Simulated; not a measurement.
# Lu2Ni10, PBE: a self-consistent calculation at fixed positions

Program: an electronic-structure code (development build), plane waves with its own PAW datasets. The cell is strained, with displaced atoms. It was generated, and needn't be a real material.

## Input

Lengths are in Å, energies in eV and positions fractional. Keys for the starting density, mixing and convergence are left out.

```yaml
crystal:
  lattice:
    - [4.59984, -0.046355, 0.019115]
    - [-2.340064, 4.271415, -0.109992]
    - [0.031389, -0.190438, 7.684311]
  atoms:
    - { symbol: Lu, position: [0.011693, 0.976096, 0.996418] }
    - { symbol: Lu, position: [0.017354, 0.000631, 0.508695] }
    - { symbol: Ni, position: [0.498919, 0.994921, 0.240181] }
    - { symbol: Ni, position: [0.490818, 0.995538, 0.762104] }
    - { symbol: Ni, position: [0.556946, 0.528156, 0.249302] }
    - { symbol: Ni, position: [0.509607, 0.528221, 0.752425] }
    - { symbol: Ni, position: [0.010378, 0.482107, 0.245056] }
    - { symbol: Ni, position: [0.980427, 0.498699, 0.742599] }
    - { symbol: Ni, position: [0.370973, 0.693956, 0.992385] }
    - { symbol: Ni, position: [0.350766, 0.635946, 0.509561] }
    - { symbol: Ni, position: [0.654901, 0.307104, 0.019148] }
    - { symbol: Ni, position: [0.673408, 0.338843, 0.510352] }
kpoints:
  mp_grid: { grid: [5, 4, 3], shift: [0.0, 0.0, 0.0] }
magnetization:
  spin_polarized: false
scf:
  occupations: { method: fermi_dirac }
  lower_state_search: "off"
hamiltonian:
  pseudopotentials: { kind: paw }
  xc: pbe
basis:
  ecutwfc: 420
```

## Result

- Free energy: -87864.1741 eV per cell, -7322.0145 eV per atom (its zero depends on the PAW datasets)
- Energy extrapolated to zero smearing: -87863.9256 eV per cell
- Valence electrons: 230
- k-points at the start of the run: 31
- Spin: not polarised

Electrons near each atom are the smooth valence density's integral over a sphere (radii in Å: Lu 1.40, Ni 1.38). The spheres may overlap, only waves up to 11 Å⁻¹ are summed, and the values aren't ionic charges.

| Atom | Electrons |
|---|---|
| Lu 1 | 23.10 |
| Lu 2 | 23.02 |
| Ni 3 | 18.10 |
| Ni 4 | 18.14 |
| Ni 5 | 18.16 |
| Ni 6 | 18.30 |
| Ni 7 | 18.12 |
| Ni 8 | 18.23 |
| Ni 9 | 18.30 |
| Ni 10 | 18.15 |
| Ni 11 | 18.29 |
| Ni 12 | 18.18 |

Long-wave Fourier components of the smooth valence density, as its integral over the cell times exp(-iG·r), in electrons:

| h k l | d, Å | Re | Im |
|---|---|---|---|
| 0 0 1 | 7.678 | 2.39 | 2.67 |
| 0 1 0 | 4.244 | -19.4 | 6.08 |
| 1 -1 0 | 4.077 | -18.2 | -3.67 |
| 1 0 0 | 4.011 | -25.4 | 5.33 |
| 0 0 2 | 3.839 | 8.49 | -8.75 |
| 0 1 -1 | 3.792 | 13.0 | 3.92 |
| 1 -1 1 | 3.646 | -7.35 | -1.00 |
| 0 1 1 | 3.640 | 5.35 | 5.16 |
| 1 0 -1 | 3.579 | -9.53 | 0.73 |
| 1 -1 -1 | 3.557 | -4.92 | -3.96 |
| 1 0 1 | 3.532 | -1.05 | 0.80 |
| 0 1 -2 | 2.918 | 39.8 | -6.11 |
| 1 -1 2 | 2.837 | 32.4 | 0.83 |
| 1 0 -2 | 2.796 | 24.2 | -5.09 |

This state isn't known to be the ground state.
